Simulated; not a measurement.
# Hg2, PBE: a self-consistent calculation at fixed positions

Program: an electronic-structure code (development build), plane waves with its own PAW datasets. The cell is a known structure type with other elements put in, then strained and with its atoms displaced. It was generated, and needn't be a real material.

## Input

Lengths are in Å, energies in eV and positions fractional. Keys for the starting density, mixing and convergence are left out.

```yaml
crystal:
  lattice:
    - [1.79766, 3.172017, 0.021701]
    - [-1.804814, 3.176147, 0.024405]
    - [-0.004246, 0.041797, 5.767353]
  atoms:
    - { symbol: Hg, position: [0.385336, 0.299259, 0.236345] }
    - { symbol: Hg, position: [0.647796, 0.660502, 0.734309] }
kpoints:
  mp_grid: { grid: [6, 6, 3], shift: [0.0, 0.0, 0.5] }
magnetization:
  spin_polarized: false
scf:
  occupations: { method: fermi_dirac, width: 0.0545 }
  lower_state_search: "off"
hamiltonian:
  pseudopotentials: { kind: paw }
  xc: pbe
basis:
  ecutwfc: 420
```

## Result

- Free energy: -27626.9366 eV per cell, -13813.4683 eV per atom (its zero depends on the PAW datasets)
- Energy extrapolated to zero smearing: -27626.9366 eV per cell
- Valence electrons: 40
- k-points at the start of the run: 56
- Spin: not polarised

Electrons near each atom are the smooth valence density's integral over a sphere (radii in Å: Hg 1.40). The spheres may overlap, only waves up to 11 Å⁻¹ are summed, and the values aren't ionic charges.

| Atom | Electrons |
|---|---|
| Hg 1 | 18.46 |
| Hg 2 | 18.46 |

Long-wave Fourier components of the smooth valence density, as its integral over the cell times exp(-iG·r), in electrons:

| h k l | d, Å | Re | Im |
|---|---|---|---|
| 0 0 1 | 5.767 | -0.22 | -0.02 |
| 1 1 0 | 3.174 | -9.93 | -0.22 |
| 0 1 0 | 3.136 | -10.9 | -1.38 |
| 1 0 0 | 3.130 | -17.5 | 1.83 |
| 0 0 2 | 2.883 | -23.8 | -4.44 |
| 1 1 1 | 2.798 | 21.7 | 2.50 |
| 0 1 1 | 2.765 | -20.6 | -4.57 |
| 1 1 -1 | 2.764 | -21.5 | 1.50 |
| 1 0 1 | 2.758 | -17.0 | 0.20 |
| 0 1 -1 | 2.745 | 21.0 | 0.72 |
| 1 0 -1 | 2.744 | 16.8 | -3.33 |
| 1 1 2 | 2.150 | 6.25 | 1.31 |
| 0 1 2 | 2.132 | 7.10 | 2.28 |
| 1 0 2 | 2.127 | 11.7 | 0.94 |

This state isn't known to be the ground state.
